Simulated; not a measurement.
# CsP3S7, r2SCAN: a self-consistent calculation at fixed positions

Program: an electronic-structure code (development build), plane waves with its own PAW datasets. The cell is a known structure type with other elements put in, then strained and with its atoms displaced. It was generated, and needn't be a real material.

## Input

Lengths are in Å, energies in eV and positions fractional. Keys for the starting density, mixing and convergence are left out.

```yaml
crystal:
  lattice:
    - [4.398751, 4.837362, 0.083909]
    - [4.475045, -4.905988, 0.029482]
    - [0.830886, -0.045261, -6.836344]
  atoms:
    - { symbol: Cs, position: [0.887309, 0.079637, 0.006816] }
    - { symbol: P, position: [0.493847, 0.505314, 0.505146] }
    - { symbol: P, position: [0.93691, 0.671122, 0.573314] }
    - { symbol: P, position: [0.326255, 0.047547, 0.426841] }
    - { symbol: S, position: [0.67556, 0.646419, 0.760688] }
    - { symbol: S, position: [0.34425, 0.33067, 0.230341] }
    - { symbol: S, position: [0.846436, 0.524642, 0.340601] }
    - { symbol: S, position: [0.446392, 0.167773, 0.664451] }
    - { symbol: S, position: [0.159001, 0.551604, 0.730944] }
    - { symbol: S, position: [0.436315, 0.824934, 0.285322] }
    - { symbol: S, position: [0.997283, 0.000543, 0.480349] }
kpoints:
  mp_grid: { grid: [3, 3, 3], shift: [0.0, 0.0, 0.0] }
magnetization:
  spin_polarized: false
scf:
  occupations: { method: fermi_dirac }
  lower_state_search: "off"
hamiltonian:
  pseudopotentials: { kind: paw }
  xc: r2scan
basis:
  ecutwfc: 500
```

## Result

- Free energy: -14308.6331 eV per cell, -1300.7848 eV per atom (its zero depends on the PAW datasets)
- Energy extrapolated to zero smearing: -14308.6330 eV per cell
- Valence electrons: 66
- k-points at the start of the run: 14
- Spin: not polarised

Electrons near each atom are the smooth valence density's integral over a sphere (radii in Å: Cs 1.40, P 1.39, S 1.32). The spheres may overlap, only waves up to 11 Å⁻¹ are summed, and the values aren't ionic charges.

| Atom | Electrons |
|---|---|
| Cs 1 | 6.68 |
| P 2 | 4.25 |
| P 3 | 5.38 |
| P 4 | 5.31 |
| S 5 | 5.43 |
| S 6 | 5.27 |
| S 7 | 5.41 |
| S 8 | 5.43 |
| S 9 | 5.37 |
| S 10 | 5.44 |
| S 11 | 5.41 |

Long-wave Fourier components of the smooth valence density, as its integral over the cell times exp(-iG·r), in electrons:

| h k l | d, Å | Re | Im |
|---|---|---|---|
| 0 0 1 | 6.846 | -15.3 | -0.61 |
| 0 1 0 | 6.586 | -1.53 | 1.18 |
| 1 0 0 | 6.494 | -0.76 | -1.01 |
| 0 1 1 | 4.970 | 0.54 | -8.21 |
| 1 0 1 | 4.890 | -0.10 | 6.84 |
| 1 -1 0 | 4.871 | 7.73 | -4.55 |
| 1 0 -1 | 4.551 | 5.37 | 2.10 |
| 0 1 -1 | 4.550 | 5.80 | -0.08 |
| 1 1 0 | 4.411 | -3.34 | 0.47 |
| 1 -1 -1 | 3.991 | -1.97 | 11.1 |
| 1 -1 1 | 3.948 | -0.23 | 11.4 |
| 1 1 1 | 3.905 | -1.98 | 0.38 |
| 1 1 -1 | 3.538 | 9.13 | 2.95 |
| 0 0 2 | 3.423 | -3.69 | 0.61 |

This state isn't known to be the ground state.
